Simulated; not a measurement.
# S4PtIn2, PBE: a self-consistent calculation at fixed positions

Program: an electronic-structure code (development build), plane waves with its own PAW datasets. The cell is a known structure type with other elements put in, at an estimated volume. It was generated, and needn't be a real material.

## Input

Lengths are in Å, energies in eV and positions fractional. Keys for the starting density, mixing and convergence are left out.

```yaml
crystal:
  lattice:
    - [3.873406, 0.0, 0.0]
    - [-1.936703, 3.35447, 0.0]
    - [-1.936703, 1.118157, 12.428433]
  atoms:
    - { symbol: S, position: [0.459, 0.541, 0.377] }
    - { symbol: S, position: [0.294, 0.706, 0.882] }
    - { symbol: S, position: [0.872, 0.128, 0.616] }
    - { symbol: S, position: [0.04, 0.96, 0.12] }
    - { symbol: Pt, position: [0.396, 0.604, 0.188] }
    - { symbol: In, position: [0.166, 0.834, 0.498] }
    - { symbol: In, position: [0.937, 0.063, 0.811] }
kpoints:
  mp_grid: { grid: [5, 5, 2], shift: [0.5, 0.5, 0.0] }
magnetization:
  spin_polarized: false
scf:
  occupations: { method: fermi_dirac }
  lower_state_search: "off"
hamiltonian:
  pseudopotentials: { kind: paw }
  xc: pbe
basis:
  ecutwfc: 420
```

## Result

- Free energy: -27329.0418 eV per cell, -3904.1488 eV per atom (its zero depends on the PAW datasets)
- Energy extrapolated to zero smearing: -27328.9893 eV per cell
- Valence electrons: 68
- k-points at the start of the run: 18
- Spin: not polarised

Electrons near each atom are the smooth valence density's integral over a sphere (radii in Å: S 1.32, Pt 1.40, In 1.40). The spheres may overlap, only waves up to 11 Å⁻¹ are summed, and the values aren't ionic charges.

| Atom | Electrons |
|---|---|
| S 1 | 5.34 |
| S 2 | 5.46 |
| S 3 | 5.38 |
| S 4 | 5.35 |
| Pt 5 | 16.97 |
| In 6 | 11.36 |
| In 7 | 11.68 |

Long-wave Fourier components of the smooth valence density, as its integral over the cell times exp(-iG·r), in electrons:

| h k l | d, Å | Re | Im |
|---|---|---|---|
| 0 0 1 | 12.428 | -1.18 | -5.01 |
| 0 0 2 | 6.214 | -6.66 | -3.17 |
| 0 0 3 | 4.143 | -30.2 | 1.51 |
| 1 0 0 | 3.341 | 3.59 | -13.4 |
| 1 -1 -1 | 3.341 | 3.59 | 13.4 |
| 0 1 0 | 3.341 | 3.59 | 13.4 |
| 1 0 -1 | 3.301 | 7.24 | -14.8 |
| 1 -1 0 | 3.301 | 7.24 | 14.8 |
| 0 1 1 | 3.301 | 7.24 | 14.8 |
| 0 1 -1 | 3.156 | -12.4 | -17.5 |
| 1 0 1 | 3.156 | -12.4 | 17.5 |
| 1 -1 -2 | 3.156 | -12.4 | -17.5 |
| 0 0 4 | 3.107 | -2.73 | 3.40 |
| 0 1 2 | 3.059 | 7.10 | 7.39 |

This state isn't known to be the ground state.
